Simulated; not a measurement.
# V, PBE: a self-consistent calculation at fixed positions

Program: an electronic-structure code (development build), plane waves with its own PAW datasets. The system is an isolated atom, molecule or cluster in a periodic box.

## Input

Lengths are in Å, energies in eV and positions fractional. Keys for the starting density, mixing and convergence are left out.

```yaml
crystal:
  lattice:
    - [6.648322, 0.0, 0.0]
    - [0.0, 8.719392, 0.0]
    - [0.0, 0.0, 8.137443]
  atoms:
    - { symbol: V, position: [0.818024, 0.038161, 0.991755] }
kpoints:
  mp_grid: { grid: [1, 1, 1], shift: [0.0, 0.0, 0.0] }
magnetization:
  spin_polarized: false
scf:
  occupations: { method: fermi_dirac }
  lower_state_search: "off"
hamiltonian:
  pseudopotentials: { kind: paw }
  xc: pbe
basis:
  ecutwfc: 420
```

## Result

- Free energy: -2904.9403 eV per cell, -2904.9403 eV per atom (its zero depends on the PAW datasets)
- Energy extrapolated to zero smearing: -2904.5823 eV per cell
- Valence electrons: 13
- k-points at the start of the run: 1
- Spin: not polarised

Electrons near each atom are the smooth valence density's integral over a sphere (radii in Å: V 1.40). The spheres may overlap, only waves up to 11 Å⁻¹ are summed, and the values aren't ionic charges.

| Atom | Electrons |
|---|---|
| V 1 | 11.41 |

Long-wave Fourier components of the smooth valence density, as its integral over the cell times exp(-iG·r), in electrons:

| h k l | d, Å | Re | Im |
|---|---|---|---|
| 0 1 0 | 8.719 | 11.7 | -2.86 |
| 0 0 1 | 8.137 | 11.9 | 0.62 |
| 1 0 0 | 6.648 | 4.73 | 10.4 |
| 0 1 1 | 5.949 | 11.0 | -2.09 |
| 0 1 -1 | 5.949 | 10.7 | -3.21 |
| 1 1 0 | 5.287 | 6.66 | 8.45 |
| 1 -1 0 | 5.287 | 2.01 | 10.6 |
| 1 0 1 | 5.149 | 3.91 | 9.92 |
| 1 0 -1 | 5.149 | 4.92 | 9.46 |
| 1 1 1 | 4.433 | 5.84 | 8.26 |
| 1 1 -1 | 4.433 | 6.67 | 7.61 |
| 1 -1 1 | 4.433 | 1.37 | 10.0 |
| 1 -1 -1 | 4.433 | 2.40 | 9.83 |
| 0 2 0 | 4.360 | 8.97 | -4.66 |

This state isn't known to be the ground state.
